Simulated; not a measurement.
# YSbO6Ba2, a composed functional: a self-consistent calculation at fixed positions

Program: an electronic-structure code (development build), plane waves with its own PAW datasets. The cell is a crystal's, with a point defect. It was generated, and needn't be a real material.

## Input

Lengths are in Å, energies in eV and positions fractional. Keys for the starting density, mixing and convergence are left out.

```yaml
crystal:
  lattice:
    - [-0.001979, 4.222572, 4.219055]
    - [4.21907, -0.000142, 4.217217]
    - [4.219713, 4.221378, -0.000785]
  atoms:
    - { symbol: "Y", position: [0.44773, 0.528016, 0.489547] }
    - { symbol: Sb, position: [0.031294, 0.964685, 0.993887] }
    - { symbol: O, position: [0.773533, 0.254261, 0.232831] }
    - { symbol: O, position: [0.235252, 0.702779, 0.25141] }
    - { symbol: O, position: [0.188471, 0.758927, 0.801322] }
    - { symbol: O, position: [0.777577, 0.245285, 0.77405] }
    - { symbol: O, position: [0.178937, 0.240203, 0.820779] }
    - { symbol: O, position: [0.764977, 0.722178, 0.241442] }
    - { symbol: Ba, position: [0.272156, 0.257387, 0.233269] }
    - { symbol: Ba, position: [0.745189, 0.79091, 0.722874] }
kpoints:
  mp_grid: { grid: [2, 2, 2], shift: [0, 0, 0] }
magnetization:
  spin_polarized: false
scf:
  occupations: { method: fermi_dirac }
hamiltonian:
  pseudopotentials: { kind: paw }
  xc:
    exchange: pbe
    correlation: pbe
    exx: { coeff: 0.277, omega: 0.267 }
basis:
  ecutwfc: 420
```

## Result

The hybrid ran on the mesh above. Its free energy and density were then corrected to a 4×4×4 mesh, by adding the change that a PBE run showed between the two meshes.

- Free energy: -25661.4864 eV per cell, -2566.1486 eV per atom (its zero depends on the PAW datasets)
- Valence electrons: 82
- k-points at the start of the run: 8
- Spin: not polarised

Electrons near each atom are the smooth valence density's integral over a sphere (radii in Å: Y 1.40, Sb 1.40, O 0.95, Ba 1.40). The spheres may overlap, only waves up to 11 Å⁻¹ are summed, and the values aren't ionic charges.

| Atom | Electrons |
|---|---|
| Y 1 | 9.27 |
| Sb 2 | 14.54 |
| O 3 | 5.66 |
| O 4 | 5.89 |
| O 5 | 5.98 |
| O 6 | 5.70 |
| O 7 | 5.82 |
| O 8 | 5.70 |
| Ba 9 | 7.37 |
| Ba 10 | 7.34 |

Long-wave Fourier components of the smooth valence density, as the integral over the cell of the density times exp(-iG·r), in electrons:

| h k l | d, Å | Re | Im |
|---|---|---|---|
| 1 0 0 | 4.875 | 10.2 | -3.61 |
| 0 0 1 | 4.873 | 9.20 | -1.03 |
| 0 1 0 | 4.872 | 2.94 | 3.16 |
| 1 1 1 | 4.872 | 6.93 | -0.75 |
| 1 0 1 | 4.222 | 17.4 | 1.32 |
| 0 1 1 | 4.220 | 16.9 | 3.79 |
| 1 1 0 | 4.218 | 17.6 | 2.65 |
| 1 -1 0 | 2.985 | 10.1 | 0.63 |
| 2 1 1 | 2.985 | 11.7 | -0.87 |
| 1 0 -1 | 2.985 | 13.9 | -6.34 |
| 1 1 2 | 2.984 | 11.8 | 3.54 |
| 0 1 -1 | 2.984 | 11.6 | -5.98 |
| 1 2 1 | 2.983 | 10.0 | 1.55 |
| 2 0 1 | 2.546 | 7.02 | -4.47 |

This state isn't known to be the ground state.
